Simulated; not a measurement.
# RhLi, a composed functional: a self-consistent calculation at fixed positions

Program: an electronic-structure code (development build), plane waves with its own PAW datasets. The cell is a known structure type with other elements put in, at an estimated volume. It was generated, and needn't be a real material.

## Input

Lengths are in Å, energies in eV and positions fractional. Keys for the starting density, mixing and convergence are left out.

```yaml
crystal:
  lattice:
    - [0.0, 2.63301404, 2.63301404]
    - [2.63301404, 0.0, 2.63301404]
    - [2.63301404, 2.63301404, 0.0]
  atoms:
    - { symbol: Rh, position: [0.0, 0.0, 0.0] }
    - { symbol: Li, position: [0.5, 0.5, 0.5] }
kpoints:
  mp_grid: { grid: [6, 6, 6], shift: [0.0, 0.0, 0.0] }
magnetization:
  spin_polarized: false
scf:
  occupations: { method: gaussian, width: 0.0243 }
  lower_state_search: "off"
hamiltonian:
  pseudopotentials: { kind: paw }
  xc: { exchange: pbe, correlation: lyp }
basis:
  ecutwfc: 420
```

## Result

- Free energy: -6603.7920 eV per cell, -3301.8960 eV per atom (its zero depends on the PAW datasets)
- Energy extrapolated to zero smearing: -6603.7904 eV per cell
- Valence electrons: 20
- k-points at the start of the run: 16
- Spin: not polarised

Electrons near each atom are the smooth valence density's integral over a sphere (radii in Å: Rh 1.40, Li 1.40). The spheres may overlap, only waves up to 11 Å⁻¹ are summed, and the values aren't ionic charges.

| Atom | Electrons |
|---|---|
| Rh 1 | 15.85 |
| Li 2 | 2.91 |

Long-wave Fourier components of the smooth valence density, as its integral over the cell times exp(-iG·r), in electrons:

| h k l | d, Å | Re | Im |
|---|---|---|---|
| 0 1 0 | 3.040 | 8.96 | 0.00 |
| 1 0 0 | 3.040 | 8.96 | 0.00 |
| 0 0 1 | 3.040 | 8.96 | 0.00 |
| 1 1 1 | 3.040 | 8.96 | 0.00 |
| 0 1 1 | 2.633 | 11.2 | 0.00 |
| 1 0 1 | 2.633 | 11.2 | 0.00 |
| 1 1 0 | 2.633 | 11.2 | 0.00 |
| 1 -1 0 | 1.862 | 7.43 | 0.00 |
| 0 1 -1 | 1.862 | 7.43 | 0.00 |
| 1 0 -1 | 1.862 | 7.43 | 0.00 |
| 1 2 1 | 1.862 | 7.43 | 0.00 |
| 2 1 1 | 1.862 | 7.43 | 0.00 |
| 1 1 2 | 1.862 | 7.43 | 0.00 |
| 0 2 1 | 1.588 | 3.10 | 0.00 |

This state isn't known to be the ground state.
